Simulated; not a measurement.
# I3Sb, PBE: a self-consistent calculation at fixed positions

Program: an electronic-structure code (development build), plane waves with its own PAW datasets. The cell is a known structure type with other elements put in, then strained and with its atoms displaced. It was generated, and needn't be a real material.

## Input

Lengths are in Å, energies in eV and positions fractional. Keys for the starting density, mixing and convergence are left out.

```yaml
crystal:
  lattice:
    - [5.238445, 0.120492, 0.038357]
    - [0.120492, 5.228117, 0.201692]
    - [0.038357, 0.201692, 5.233205]
  atoms:
    - { symbol: I, position: [0.002645, 0.496617, 0.503483] }
    - { symbol: I, position: [0.507927, 0.001257, 0.487472] }
    - { symbol: I, position: [0.488506, 0.503098, 0.001729] }
    - { symbol: Sb, position: [0.003781, 0.012343, 0.000749] }
kpoints:
  mp_grid: { grid: [4, 4, 4], shift: [0.0, 0.0, 0.5] }
magnetization:
  spin_polarized: false
scf:
  occupations: { method: fermi_dirac }
  lower_state_search: "off"
hamiltonian:
  pseudopotentials: { kind: paw }
  xc: pbe
basis:
  ecutwfc: 420
```

## Result

- Free energy: -29021.5883 eV per cell, -7255.3971 eV per atom (its zero depends on the PAW datasets)
- Energy extrapolated to zero smearing: -29021.5112 eV per cell
- Valence electrons: 66
- k-points at the start of the run: 32
- Spin: not polarised

Electrons near each atom are the smooth valence density's integral over a sphere (radii in Å: I 1.40, Sb 1.40). The spheres may overlap, only waves up to 11 Å⁻¹ are summed, and the values aren't ionic charges.

| Atom | Electrons |
|---|---|
| I 1 | 14.96 |
| I 2 | 14.95 |
| I 3 | 14.95 |
| Sb 4 | 12.63 |

Long-wave Fourier components of the smooth valence density, as its integral over the cell times exp(-iG·r), in electrons:

| h k l | d, Å | Re | Im |
|---|---|---|---|
| 1 0 0 | 5.234 | -1.94 | -0.83 |
| 0 0 1 | 5.221 | -1.96 | -1.00 |
| 0 1 0 | 5.213 | -2.05 | -1.07 |
| 0 1 1 | 3.839 | -1.66 | -1.36 |
| 1 1 0 | 3.780 | -1.72 | 0.22 |
| 1 0 1 | 3.719 | -1.64 | -0.22 |
| 1 0 -1 | 3.675 | -1.71 | -2.74 |
| 1 -1 0 | 3.613 | -1.69 | 2.54 |
| 0 1 -1 | 3.555 | -1.61 | 0.88 |
| 1 1 1 | 3.159 | 40.5 | -0.48 |
| 1 -1 -1 | 3.035 | 39.2 | 0.17 |
| 1 1 -1 | 2.973 | 38.5 | -1.29 |
| 1 -1 1 | 2.910 | 37.9 | 0.98 |
| 2 0 0 | 2.617 | 34.2 | -0.27 |

This state isn't known to be the ground state.
